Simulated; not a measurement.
# Ca2As2, PBE: a self-consistent calculation at fixed positions

Program: an electronic-structure code (development build), plane waves with its own PAW datasets. The cell is a known structure type with other elements put in, at an estimated volume. It was generated, and needn't be a real material.

## Input

Lengths are in Å, energies in eV and positions fractional. Keys for the starting density, mixing and convergence are left out.

```yaml
crystal:
  lattice:
    - [4.107284, 0.0, 0.0]
    - [2.053642, -5.798072, 0.0]
    - [0.0, 0.0, -4.710522]
  atoms:
    - { symbol: Ca, position: [0.1424, 0.7152, 0.75] }
    - { symbol: Ca, position: [0.8576, 0.2848, 0.25] }
    - { symbol: As, position: [0.426, 0.148, 0.75] }
    - { symbol: As, position: [0.574, 0.852, 0.25] }
kpoints:
  mp_grid: { grid: [5, 3, 4], shift: [0.5, 0.5, 0.5] }
magnetization:
  spin_polarized: false
scf:
  occupations: { method: fermi_dirac }
  lower_state_search: "off"
hamiltonian:
  pseudopotentials: { kind: paw }
  xc: pbe
basis:
  ecutwfc: 420
```

## Result

- Free energy: -13349.1475 eV per cell, -3337.2869 eV per atom (its zero depends on the PAW datasets)
- Energy extrapolated to zero smearing: -13349.0792 eV per cell
- Valence electrons: 50
- k-points at the start of the run: 16
- Spin: not polarised

Electrons near each atom are the smooth valence density's integral over a sphere (radii in Å: Ca 1.40, As 1.40). The spheres may overlap, only waves up to 11 Å⁻¹ are summed, and the values aren't ionic charges.

| Atom | Electrons |
|---|---|
| Ca 1 | 8.37 |
| Ca 2 | 8.37 |
| As 3 | 13.88 |
| As 4 | 13.88 |

Long-wave Fourier components of the smooth valence density, as the integral over the cell of the density times exp(-iG·r), in electrons:

| h k l | d, Å | Re | Im |
|---|---|---|---|
| 0 1 0 | 5.798 | 12.4 | 0.00 |
| 1 0 0 | 3.872 | -12.3 | 0.00 |
| 1 1 0 | 3.872 | -12.3 | 0.00 |
| 0 1 1 | 3.656 | 5.59 | 0.00 |
| 0 1 -1 | 3.656 | -5.59 | 0.00 |
| 1 0 1 | 2.991 | 17.7 | 0.00 |
| 1 0 -1 | 2.991 | -17.7 | 0.00 |
| 1 1 1 | 2.991 | -17.7 | 0.00 |
| 1 1 -1 | 2.991 | 17.7 | 0.00 |
| 0 2 0 | 2.899 | -15.5 | 0.00 |
| 1 2 0 | 2.815 | -12.8 | 0.00 |
| 1 -1 0 | 2.815 | -12.8 | 0.00 |
| 0 2 1 | 2.469 | 20.5 | 0.00 |
| 0 2 -1 | 2.469 | -20.5 | 0.00 |

This state isn't known to be the ground state.
